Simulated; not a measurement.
# BeCs2Cl6, PBE: a self-consistent calculation at fixed positions

Program: an electronic-structure code (development build), plane waves with its own PAW datasets. The cell is a known structure type with other elements put in, then strained and with its atoms displaced. It was generated, and needn't be a real material.

## Input

Lengths are in Å, energies in eV and positions fractional. Keys for the starting density, mixing and convergence are left out.

```yaml
crystal:
  lattice:
    - [0.039076, 4.987589, 4.961264]
    - [4.911753, 0.023607, 4.976733]
    - [4.879603, 4.970908, 0.055757]
  atoms:
    - { symbol: Be, position: [0.011399, 0.003765, 0.964979] }
    - { symbol: Cs, position: [0.25098, 0.211803, 0.293742] }
    - { symbol: Cs, position: [0.693433, 0.756787, 0.777019] }
    - { symbol: Cl, position: [0.76229, 0.269417, 0.222027] }
    - { symbol: Cl, position: [0.242366, 0.783205, 0.271723] }
    - { symbol: Cl, position: [0.182959, 0.73973, 0.78174] }
    - { symbol: Cl, position: [0.73924, 0.285313, 0.731655] }
    - { symbol: Cl, position: [0.23956, 0.134008, 0.765747] }
    - { symbol: Cl, position: [0.729593, 0.792399, 0.224257] }
kpoints:
  mp_grid: { grid: [3, 3, 3], shift: [0.5, 0.0, 0.0] }
magnetization:
  spin_polarized: false
scf:
  occupations: { method: fermi_dirac }
  lower_state_search: "off"
hamiltonian:
  pseudopotentials: { kind: paw }
  xc: pbe
basis:
  ecutwfc: 420
```

## Result

- Free energy: -17919.9292 eV per cell, -1991.1032 eV per atom (its zero depends on the PAW datasets)
- Energy extrapolated to zero smearing: -17919.7286 eV per cell
- Valence electrons: 62
- k-points at the start of the run: 14
- Spin: not polarised

Electrons near each atom are the smooth valence density's integral over a sphere (radii in Å: Be 1.31, Cs 1.40, Cl 1.28). The spheres may overlap, only waves up to 11 Å⁻¹ are summed, and the values aren't ionic charges.

| Atom | Electrons |
|---|---|
| Be 1 | 2.12 |
| Cs 2 | 6.73 |
| Cs 3 | 6.73 |
| Cl 4 | 6.07 |
| Cl 5 | 6.08 |
| Cl 6 | 6.13 |
| Cl 7 | 6.10 |
| Cl 8 | 6.36 |
| Cl 9 | 6.09 |

Long-wave Fourier components of the smooth valence density, as its integral over the cell times exp(-iG·r), in electrons:

| h k l | d, Å | Re | Im |
|---|---|---|---|
| 1 1 1 | 5.736 | 2.73 | 1.60 |
| 0 1 0 | 5.700 | 7.26 | 1.44 |
| 1 0 0 | 5.675 | 1.34 | -0.01 |
| 0 0 1 | 5.650 | 2.77 | 0.47 |
| 1 0 1 | 4.967 | 0.44 | 3.32 |
| 1 1 0 | 4.941 | 1.74 | -6.63 |
| 0 1 1 | 4.876 | -0.76 | 2.26 |
| 2 1 1 | 3.517 | -0.13 | 1.38 |
| 1 2 1 | 3.496 | 3.33 | -5.90 |
| 0 1 -1 | 3.489 | 1.12 | 2.41 |
| 1 1 2 | 3.482 | -0.60 | 2.51 |
| 1 -1 0 | 3.477 | -1.02 | -4.38 |
| 1 0 -1 | 3.446 | 0.14 | 1.30 |
| 2 2 1 | 2.996 | -8.33 | -4.12 |

This state isn't known to be the ground state.
